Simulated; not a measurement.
# YbGe2Pd2, PBE with spin-orbit coupling: a self-consistent calculation at fixed positions

Program: an electronic-structure code (development build), plane waves with its own PAW datasets. The cell matches entry 1540945 of the Crystallography Open Database, at 1.026 times its volume per atom.

## Input

Lengths are in Å, energies in eV and positions fractional. Keys for the starting density, mixing and convergence are left out.

```yaml
crystal:
  lattice:
    - [0.0, 4.321414, 0.0]
    - [4.321414, 0.0, 0.0]
    - [2.160707, 2.160707, -5.044054]
  atoms:
    - { symbol: Yb, position: [0.0, 0.0, 0.0], spin: 1, spin_axis: [0.36638, 0.36638, -0.8553] }
    - { symbol: Ge, position: [0.375, 0.375, 0.25] }
    - { symbol: Ge, position: [0.625, 0.625, 0.75] }
    - { symbol: Pd, position: [0.75, 0.25, 0.5], spin: 1, spin_axis: [0.36638, 0.36638, -0.8553] }
    - { symbol: Pd, position: [0.25, 0.75, 0.5], spin: 1, spin_axis: [0.36638, 0.36638, -0.8553] }
kpoints:
  mp_grid: { grid: [5, 5, 4], shift: [0.0, 0.0, 0.0] }
magnetization:
  noncollinear: true
  spin_orbit: true
scf:
  occupations: { method: gaussian, width: 0.0198 }
hamiltonian:
  pseudopotentials: { kind: paw_fr }
  xc: pbe
basis:
  ecutwfc: 420
```

## Result

- Free energy: -36354.5270 eV per cell, -7270.9054 eV per atom (its zero depends on the PAW datasets)
- Energy extrapolated to zero smearing: -36354.5264 eV per cell
- Valence electrons: 88
- k-points at the start of the run: 33
- Spin: spinor wavefunctions, with every site's spin moment under 0.01 μB

Electrons near each atom are the smooth valence density's integral over a sphere (radii in Å: Yb 1.40, Ge 1.40, Pd 1.40). The spheres may overlap, only waves up to 11 Å⁻¹ are summed, and the values aren't ionic charges.

| Atom | Electrons |
|---|---|
| Yb 1 | 21.93 |
| Ge 2 | 13.20 |
| Ge 3 | 13.20 |
| Pd 4 | 17.47 |
| Pd 5 | 17.47 |

Long-wave Fourier components of the smooth valence density, as its integral over the cell times exp(-iG·r), in electrons:

| h k l | d, Å | Re | Im |
|---|---|---|---|
| 0 0 1 | 5.044 | -10.1 | 0.00 |
| 0 1 0 | 3.972 | 3.15 | 0.00 |
| 0 1 1 | 3.972 | 3.15 | 0.00 |
| 1 0 0 | 3.972 | 3.15 | 0.00 |
| 1 0 1 | 3.972 | 3.15 | 0.00 |
| 1 1 1 | 3.056 | 12.4 | 0.00 |
| 1 -1 0 | 3.056 | 12.4 | 0.00 |
| 0 1 2 | 2.654 | 27.8 | 0.00 |
| 0 1 -1 | 2.654 | 27.8 | 0.00 |
| 1 0 2 | 2.654 | 27.8 | 0.00 |
| 1 0 -1 | 2.654 | 27.8 | 0.00 |
| 1 1 0 | 2.614 | 35.6 | 0.00 |
| 1 1 2 | 2.614 | 35.6 | 0.00 |
| 1 -1 1 | 2.614 | 35.6 | 0.00 |

This state isn't known to be the ground state.
